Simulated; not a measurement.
# Sr2BiFeO6, PBE: a self-consistent calculation at fixed positions

Program: an electronic-structure code (development build), plane waves with its own PAW datasets. The cell is a known structure type with other elements put in, then strained and with its atoms displaced. It was generated, and needn't be a real material.

## Input

Lengths are in Å, energies in eV and positions fractional. Keys for the starting density, mixing and convergence are left out.

```yaml
crystal:
  lattice:
    - [0.075336, 5.784299, -0.131739]
    - [5.872347, 0.075336, -0.042844]
    - [3.004239, 3.023284, -4.21611]
  atoms:
    - { symbol: Sr, position: [0.746521, 0.234565, 0.511522] }
    - { symbol: Sr, position: [0.245829, 0.757256, 0.498245] }
    - { symbol: Bi, position: [0.484893, 0.497564, 0.996113] }
    - { symbol: Fe, position: [0.976772, 0.994563, 0.0211] }
    - { symbol: O, position: [0.235064, 0.225179, 0.533423] }
    - { symbol: O, position: [0.776635, 0.785383, 0.469077] }
    - { symbol: O, position: [0.243767, 0.217083, 0.008438] }
    - { symbol: O, position: [0.256238, 0.747034, 0.014981] }
    - { symbol: O, position: [0.77131, 0.760384, 0.990955] }
    - { symbol: O, position: [0.763808, 0.25378, 0.995404] }
kpoints:
  mp_grid: { grid: [4, 4, 4], shift: [0.5, 0.5, 0.0] }
magnetization:
  spin_polarized: false
scf:
  occupations: { method: fermi_dirac }
  lower_state_search: "off"
hamiltonian:
  pseudopotentials: { kind: paw }
  xc: pbe
basis:
  ecutwfc: 420
```

## Result

- Free energy: -27371.6619 eV per cell, -2737.1662 eV per atom (its zero depends on the PAW datasets)
- Energy extrapolated to zero smearing: -27371.5004 eV per cell
- Valence electrons: 87
- k-points at the start of the run: 32
- Spin: not polarised

Electrons near each atom are the smooth valence density's integral over a sphere (radii in Å: Sr 1.40, Bi 1.40, Fe 1.40, O 0.95). The spheres may overlap, only waves up to 11 Å⁻¹ are summed, and the values aren't ionic charges.

| Atom | Electrons |
|---|---|
| Sr 1 | 7.97 |
| Sr 2 | 7.97 |
| Bi 3 | 13.15 |
| Fe 4 | 16.27 |
| O 5 | 5.60 |
| O 6 | 5.66 |
| O 7 | 5.64 |
| O 8 | 5.69 |
| O 9 | 5.59 |
| O 10 | 5.63 |

Long-wave Fourier components of the smooth valence density, as its integral over the cell times exp(-iG·r), in electrons:

| h k l | d, Å | Re | Im |
|---|---|---|---|
| 1 0 1 | 4.837 | 2.66 | -1.10 |
| 0 1 1 | 4.815 | 3.49 | -1.67 |
| 0 1 0 | 4.752 | 6.82 | 0.33 |
| 1 0 0 | 4.636 | 5.11 | 0.77 |
| 1 1 1 | 4.171 | 21.0 | -0.37 |
| 0 0 1 | 4.125 | 21.1 | -1.32 |
| 1 -1 0 | 4.067 | 20.8 | 1.60 |
| 1 1 2 | 2.997 | 19.1 | -0.45 |
| 0 2 1 | 2.935 | 18.8 | -1.66 |
| 1 -1 1 | 2.929 | 18.9 | 0.17 |
| 2 0 1 | 2.889 | 18.3 | 5.03 |
| 1 1 0 | 2.873 | 18.8 | 3.06 |
| 1 -1 -1 | 2.865 | 18.0 | 2.48 |
| 1 2 2 | 2.543 | 1.87 | -1.78 |

This state isn't known to be the ground state.
